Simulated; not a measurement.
# Se8RbBe5, r2SCAN: a self-consistent calculation at fixed positions

Program: an electronic-structure code (development build), plane waves with its own PAW datasets. The cell is a known structure type with other elements put in, then strained and with its atoms displaced. It was generated, and needn't be a real material.

## Input

Lengths are in Å, energies in eV and positions fractional. Keys for the starting density, mixing and convergence are left out.

```yaml
crystal:
  lattice:
    - [0.014993, 3.531763, 0.022442]
    - [9.074111, -1.727149, -0.013471]
    - [2.244492, -0.044847, -8.680675]
  atoms:
    - { symbol: Se, position: [0.279178, 0.499052, 0.84984] }
    - { symbol: Se, position: [0.778142, 0.537882, 0.163149] }
    - { symbol: Rb, position: [0.434274, 0.97768, 0.547115] }
    - { symbol: Se, position: [0.232667, 0.345018, 0.4776] }
    - { symbol: Se, position: [0.807606, 0.637149, 0.484471] }
    - { symbol: Se, position: [0.150882, 0.196236, 0.186181] }
    - { symbol: Se, position: [0.010761, 0.847217, 0.842124] }
    - { symbol: Se, position: [0.556584, 0.134924, 0.861933] }
    - { symbol: Se, position: [0.321909, 0.852929, 0.146812] }
    - { symbol: Be, position: [0.341793, 0.578881, 0.340508] }
    - { symbol: Be, position: [0.685882, 0.406353, 0.680557] }
    - { symbol: Be, position: [0.355739, 0.687512, 0.968766] }
    - { symbol: Be, position: [0.636072, 0.30478, 0.003665] }
    - { symbol: Be, position: [0.077253, 0.985504, 0.039836] }
kpoints:
  mp_grid: { grid: [5, 2, 2], shift: [0.5, 0.0, 0.5] }
magnetization:
  spin_polarized: false
scf:
  occupations: { method: cold, width: 0.0111 }
  lower_state_search: "off"
hamiltonian:
  pseudopotentials: { kind: paw }
  xc: r2scan
basis:
  ecutwfc: 500
```

## Result

- Free energy: -47570.8087 eV per cell, -3397.9149 eV per atom (its zero depends on the PAW datasets)
- Energy extrapolated to zero smearing: -47570.8084 eV per cell
- Valence electrons: 147
- k-points at the start of the run: 10
- Spin: not polarised

Electrons near each atom are the smooth valence density's integral over a sphere (radii in Å: Se 1.40, Rb 1.40, Be 1.31). The spheres may overlap, only waves up to 11 Å⁻¹ are summed, and the values aren't ionic charges.

| Atom | Electrons |
|---|---|
| Se 1 | 15.06 |
| Se 2 | 14.95 |
| Rb 3 | 7.50 |
| Se 4 | 14.95 |
| Se 5 | 15.06 |
| Se 6 | 14.92 |
| Se 7 | 15.11 |
| Se 8 | 15.05 |
| Se 9 | 15.29 |
| Be 10 | 2.07 |
| Be 11 | 1.47 |
| Be 12 | 1.88 |
| Be 13 | 1.72 |
| Be 14 | 2.87 |

Long-wave Fourier components of the smooth valence density, as its integral over the cell times exp(-iG·r), in electrons:

| h k l | d, Å | Re | Im |
|---|---|---|---|
| 0 1 0 | 8.791 | -9.94 | 2.43 |
| 0 0 1 | 8.680 | 15.6 | -3.79 |
| 0 1 1 | 7.135 | 12.6 | 9.90 |
| 0 1 -1 | 5.523 | 16.0 | -3.89 |
| 0 2 0 | 4.396 | 4.13 | -1.13 |
| 0 2 1 | 4.390 | -0.10 | 9.22 |
| 0 1 2 | 4.348 | -5.03 | -2.48 |
| 0 0 2 | 4.340 | 1.90 | 6.67 |
| 0 2 -1 | 3.577 | 8.40 | -9.66 |
| 0 2 2 | 3.567 | 1.25 | 4.14 |
| 0 1 -2 | 3.554 | -13.0 | 5.20 |
| 1 0 0 | 3.470 | 2.43 | -20.1 |
| 1 -1 0 | 3.455 | 8.31 | -19.3 |
| 1 -1 -1 | 3.280 | -9.99 | 1.19 |

This state isn't known to be the ground state.
